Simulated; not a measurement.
# Hf2Na6O8, a composed functional: a self-consistent calculation at fixed positions

Program: an electronic-structure code (development build), plane waves with its own PAW datasets. The cell is a known structure type with other elements put in, then strained and with its atoms displaced. It was generated, and needn't be a real material.

## Input

Lengths are in Å, energies in eV and positions fractional. Keys for the starting density, mixing and convergence are left out.

```yaml
crystal:
  lattice:
    - [0.069719, 4.757387, 3.390137]
    - [0.097648, -4.599321, 3.161177]
    - [6.40976, -0.098315, -3.108287]
  atoms:
    - { symbol: Hf, position: [0.116566, 0.133604, 0.253886] }
    - { symbol: Hf, position: [0.889671, 0.871683, 0.735831] }
    - { symbol: Na, position: [0.61762, 0.617457, 0.231878] }
    - { symbol: Na, position: [0.399204, 0.39339, 0.776857] }
    - { symbol: Na, position: [0.489762, 0.978413, 0.97803] }
    - { symbol: Na, position: [0.012918, 0.468775, 0.997015] }
    - { symbol: Na, position: [0.742702, 0.257755, 0.511896] }
    - { symbol: Na, position: [0.263903, 0.750294, 0.501315] }
    - { symbol: O, position: [0.75096, 0.733704, 0.996546] }
    - { symbol: O, position: [0.238265, 0.242613, 0.000225] }
    - { symbol: O, position: [0.509479, 0.501088, 0.511803] }
    - { symbol: O, position: [0.972536, 0.999661, 0.502236] }
    - { symbol: O, position: [0.378065, 0.901461, 0.307324] }
    - { symbol: O, position: [0.612297, 0.052852, 0.704056] }
    - { symbol: O, position: [0.91732, 0.356087, 0.296352] }
    - { symbol: O, position: [0.083478, 0.600183, 0.690178] }
kpoints:
  mp_grid: { grid: [4, 4, 3], shift: [0.5, 0.5, 0.5] }
magnetization:
  spin_polarized: false
scf:
  occupations: { method: fermi_dirac }
  lower_state_search: "off"
hamiltonian:
  pseudopotentials: { kind: paw }
  xc: { exchange: rpw86, correlation: none }
basis:
  ecutwfc: 420
```

## Result

- Free energy: -44794.3882 eV per cell, -2799.6493 eV per atom (its zero depends on the PAW datasets)
- Energy extrapolated to zero smearing: -44794.1850 eV per cell
- Valence electrons: 154
- k-points at the start of the run: 24
- Spin: not polarised

Electrons near each atom are the smooth valence density's integral over a sphere (radii in Å: Hf 1.40, Na 1.40, O 0.95). The spheres may overlap, only waves up to 11 Å⁻¹ are summed, and the values aren't ionic charges.

| Atom | Electrons |
|---|---|
| Hf 1 | 23.88 |
| Hf 2 | 23.93 |
| Na 3 | 8.55 |
| Na 4 | 8.59 |
| Na 5 | 8.43 |
| Na 6 | 8.54 |
| Na 7 | 9.04 |
| Na 8 | 9.22 |
| O 9 | 5.63 |
| O 10 | 5.69 |
| O 11 | 5.61 |
| O 12 | 5.69 |
| O 13 | 5.54 |
| O 14 | 5.60 |
| O 15 | 5.65 |
| O 16 | 5.59 |

Long-wave Fourier components of the smooth valence density, as its integral over the cell times exp(-iG·r), in electrons:

| h k l | d, Å | Re | Im |
|---|---|---|---|
| 0 0 1 | 6.487 | -7.94 | 2.43 |
| 1 0 0 | 5.124 | 21.7 | -0.03 |
| 1 0 -1 | 4.984 | 18.4 | -1.16 |
| 0 1 0 | 4.937 | 18.8 | -0.16 |
| 0 1 -1 | 4.783 | 19.9 | -2.95 |
| 1 -1 0 | 4.674 | 27.9 | 5.06 |
| 1 -1 -1 | 3.806 | 2.37 | 2.35 |
| 1 -1 1 | 3.778 | 11.0 | -0.31 |
| 1 0 1 | 3.462 | -20.0 | -4.13 |
| 0 1 1 | 3.413 | -23.5 | -1.52 |
| 1 0 -2 | 3.334 | -25.3 | 4.17 |
| 1 1 -1 | 3.269 | 22.1 | -3.38 |
| 0 1 -2 | 3.263 | -21.9 | -0.96 |
| 0 0 2 | 3.244 | -18.0 | -1.38 |

This state isn't known to be the ground state.
